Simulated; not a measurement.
# CmO, PBE with spin-orbit coupling: a self-consistent calculation at fixed positions

Program: an electronic-structure code (development build), plane waves with its own PAW datasets. The cell matches entry 1528054 of the Crystallography Open Database, at 0.989 times its volume per atom.

## Input

Lengths are in Å, energies in eV and positions fractional. Keys for the starting density, mixing and convergence are left out.

```yaml
crystal:
  lattice:
    - [0.0, 2.536303, 2.536303]
    - [2.536303, 0.0, 2.536303]
    - [2.536303, 2.536303, 0.0]
  atoms:
    - { symbol: Cm, position: [0.0, 0.0, 0.0], spin: 7, spin_axis: [0.70711, 0.70711, 0.0] }
    - { symbol: O, position: [0.5, 0.5, 0.5] }
kpoints:
  mp_grid: { grid: [6, 6, 6], shift: [0.0, 0.0, 0.0] }
magnetization:
  noncollinear: true
  spin_orbit: true
scf:
  occupations: { method: fermi_dirac, width: 0.0146 }
hamiltonian:
  pseudopotentials: { kind: paw_fr }
  xc: pbe
basis:
  ecutwfc: 420
```

## Result

- Free energy: -16876.5596 eV per cell, -8438.2798 eV per atom (its zero depends on the PAW datasets)
- Energy extrapolated to zero smearing: -16876.5588 eV per cell
- Valence electrons: 24
- k-points at the start of the run: 46
- Spin: spinor wavefunctions
- Total spin moment of the cell: about (4.5, 4.5, 0.0) μB

Electrons near each atom are the smooth valence density's integral over a sphere (radii in Å: Cm 1.40, O 0.95). The spheres may overlap, only waves up to 11 Å⁻¹ are summed, and the values aren't ionic charges. The spin moments are the program's own, under a smooth weight round each atom that overlaps its neighbours', so an atom can show some of a neighbour's spin and they needn't add up to the total.

| Atom | Electrons | Spin moment (x, y, z), μB |
|---|---|---|
| Cm 1 | 15.45 | 3.98, 3.98, 0.00 |
| O 2 | 5.61 | 0.12, 0.12, 0.00 |

Long-wave Fourier components of the smooth valence density, as its integral over the cell times exp(-iG·r), in electrons:

| h k l | d, Å | Re | Im |
|---|---|---|---|
| 0 0 1 | 2.929 | 4.98 | 0.00 |
| 0 1 0 | 2.929 | 4.97 | 0.00 |
| 1 0 0 | 2.929 | 4.97 | 0.00 |
| 1 1 1 | 2.929 | 4.98 | 0.00 |
| 0 1 1 | 2.536 | 11.9 | 0.00 |
| 1 0 1 | 2.536 | 11.9 | 0.00 |
| 1 1 0 | 2.536 | 11.9 | 0.00 |
| 0 1 -1 | 1.793 | 6.93 | 0.00 |
| 1 0 -1 | 1.793 | 6.93 | 0.00 |
| 1 1 2 | 1.793 | 6.95 | 0.00 |
| 1 -1 0 | 1.793 | 6.92 | 0.00 |
| 1 2 1 | 1.793 | 6.93 | 0.00 |
| 2 1 1 | 1.793 | 6.93 | 0.00 |
| 0 1 2 | 1.529 | 1.12 | 0.00 |

This state isn't known to be the ground state. An open f shell has many self-consistent states, and a run often ends in a higher one.
